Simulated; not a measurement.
# EuCo2Al9, a composed functional: a self-consistent calculation at fixed positions

Program: an electronic-structure code (development build), plane waves with its own PAW datasets. The cell matches entry 8101513 of the Crystallography Open Database, at 1.047 times its volume per atom.

## Input

Lengths are in Å, energies in eV and positions fractional. Keys for the starting density, mixing and convergence are left out.

```yaml
crystal:
  lattice:
    - [7.98633802, 0.0, 0.0]
    - [-3.99316901, 6.91637181, 0.0]
    - [0.0, 0.0, 3.95813676]
  atoms:
    - { symbol: Eu, position: [0.0, 0.0, 0.0] }
    - { symbol: Co, position: [0.3333, 0.6667, 0.0] }
    - { symbol: Co, position: [0.6666, 0.3333, 0.0] }
    - { symbol: Al, position: [0.5, 0.0, 0.0] }
    - { symbol: Al, position: [0.5, 0.5, 0.0] }
    - { symbol: Al, position: [0.0, 0.5, 0.0] }
    - { symbol: Al, position: [0.21273, 0.42546, 0.5] }
    - { symbol: Al, position: [0.78727, 0.21273, 0.5] }
    - { symbol: Al, position: [0.57454, 0.78727, 0.5] }
    - { symbol: Al, position: [0.78727, 0.57454, 0.5] }
    - { symbol: Al, position: [0.21273, 0.78727, 0.5] }
    - { symbol: Al, position: [0.42546, 0.21273, 0.5] }
kpoints:
  mp_grid: { grid: [3, 3, 5], shift: [0.0, 0.0, 0.0] }
magnetization:
  spin_polarized: false
scf:
  occupations: { method: fermi_dirac }
  lower_state_search: "off"
hamiltonian:
  pseudopotentials: { kind: paw }
  xc: { exchange: { b88: 0.17, pbe: 0.83 }, correlation: lyp }
basis:
  ecutwfc: 420
```

## Result

- Free energy: -23864.5135 eV per cell, -1988.7095 eV per atom (its zero depends on the PAW datasets)
- Energy extrapolated to zero smearing: -23864.1511 eV per cell
- Valence electrons: 78
- k-points at the start of the run: 12
- Spin: not polarised

Electrons near each atom are the smooth valence density's integral over a sphere (radii in Å: Eu 1.40, Co 1.39, Al 1.40). The spheres may overlap, only waves up to 11 Å⁻¹ are summed, and the values aren't ionic charges.

| Atom | Electrons |
|---|---|
| Eu 1 | 14.68 |
| Co 2 | 17.16 |
| Co 3 | 17.16 |
| Al 4 | 2.35 |
| Al 5 | 2.35 |
| Al 6 | 2.35 |
| Al 7 | 2.13 |
| Al 8 | 2.13 |
| Al 9 | 2.13 |
| Al 10 | 2.13 |
| Al 11 | 2.13 |
| Al 12 | 2.13 |

Long-wave Fourier components of the smooth valence density, as its integral over the cell times exp(-iG·r), in electrons:

| h k l | d, Å | Re | Im |
|---|---|---|---|
| 0 1 0 | 6.916 | -5.35 | 0.00 |
| 1 0 0 | 6.916 | -5.36 | -0.01 |
| 1 -1 0 | 6.916 | -5.36 | -0.01 |
| 1 1 0 | 3.993 | 38.6 | 0.01 |
| 1 -2 0 | 3.993 | 38.6 | 0.01 |
| 2 -1 0 | 3.993 | 38.6 | 0.02 |
| 0 0 1 | 3.958 | 36.6 | 0.00 |
| 0 2 0 | 3.458 | -2.28 | 0.00 |
| 2 0 0 | 3.458 | -2.27 | -0.01 |
| 2 -2 0 | 3.458 | -2.27 | -0.01 |
| 0 1 1 | 3.435 | -3.07 | 0.00 |
| 0 1 -1 | 3.435 | -3.07 | 0.00 |
| 1 0 1 | 3.435 | -3.08 | 0.00 |
| 1 0 -1 | 3.435 | -3.08 | 0.00 |

A later search on this cell and these settings reached a state 6.1 meV per atom lower, so the state above isn't the ground state.
